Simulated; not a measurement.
# Sr2CuGe6W, a composed functional: a self-consistent calculation at fixed positions

Program: an electronic-structure code (development build), plane waves with its own PAW datasets. The cell is a known structure type with other elements put in, at an estimated volume. It was generated, and needn't be a real material.

## Input

Lengths are in Å, energies in eV and positions fractional. Keys for the starting density, mixing and convergence are left out.

```yaml
crystal:
  lattice:
    - [0.0, 6.176464, 0.0]
    - [6.176464, 0.0, 0.0]
    - [3.088232, 3.088232, -4.787073]
  atoms:
    - { symbol: Sr, position: [0.75, 0.25, 0.5] }
    - { symbol: Sr, position: [0.25, 0.75, 0.5] }
    - { symbol: Cu, position: [0.0, 0.0, 0.0] }
    - { symbol: Ge, position: [0.276, 0.276, 0.448] }
    - { symbol: Ge, position: [0.724, 0.724, 0.552] }
    - { symbol: W, position: [0.5, 0.5, 0.0] }
    - { symbol: Ge, position: [0.213, 0.289, 0.0] }
    - { symbol: Ge, position: [0.289, 0.787, 0.0] }
    - { symbol: Ge, position: [0.787, 0.711, 0.0] }
    - { symbol: Ge, position: [0.711, 0.213, 0.0] }
kpoints:
  mp_grid: { grid: [2, 2, 2], shift: [0, 0, 0] }
magnetization:
  spin_polarized: false
scf:
  occupations: { method: fermi_dirac }
hamiltonian:
  pseudopotentials: { kind: paw }
  xc:
    exchange: hjs_pbesol
    correlation: pbesol
    exx: { coeff: 0.231, omega: 0.284 }
basis:
  ecutwfc: 420
```

## Result

The hybrid ran on the mesh above. Its free energy and density were then corrected to a 4×4×4 mesh, by adding the change that a PBEsol run showed between the two meshes.

- Free energy: -49485.1278 eV per cell, -4948.5128 eV per atom (its zero depends on the PAW datasets)
- Valence electrons: 137
- k-points at the start of the run: 4
- Spin: not polarised

Electrons near each atom are the smooth valence density's integral over a sphere (radii in Å: Sr 1.40, Cu 1.40, Ge 1.40, W 1.40). The spheres may overlap, only waves up to 11 Å⁻¹ are summed, and the values aren't ionic charges.

| Atom | Electrons |
|---|---|
| Sr 1 | 8.20 |
| Sr 2 | 8.20 |
| Cu 3 | 19.41 |
| Ge 4 | 13.40 |
| Ge 5 | 13.40 |
| W 6 | 14.11 |
| Ge 7 | 13.45 |
| Ge 8 | 13.45 |
| Ge 9 | 13.45 |
| Ge 10 | 13.45 |

Long-wave Fourier components of the smooth valence density, as its integral over the cell times exp(-iG·r), in electrons:

| h k l | d, Å | Re | Im |
|---|---|---|---|
| 0 1 0 | 5.190 | 1.81 | 0.00 |
| 0 1 1 | 5.190 | 1.81 | 0.00 |
| 1 0 0 | 5.190 | 1.81 | 0.00 |
| 1 0 1 | 5.190 | 1.81 | 0.00 |
| 0 0 1 | 4.787 | 38.6 | 0.00 |
| 1 1 1 | 4.367 | 34.2 | 0.00 |
| 1 -1 0 | 4.367 | 34.2 | 0.00 |
| 1 1 0 | 3.226 | 11.8 | 0.00 |
| 1 1 2 | 3.226 | 11.8 | 0.00 |
| 1 -1 1 | 3.226 | 11.8 | 0.00 |
| 1 -1 -1 | 3.226 | 11.8 | 0.00 |
| 0 2 1 | 3.088 | 16.8 | 0.00 |
| 2 0 1 | 3.088 | 16.8 | 0.00 |
| 0 1 2 | 2.835 | 15.8 | 0.00 |

This state isn't known to be the ground state.
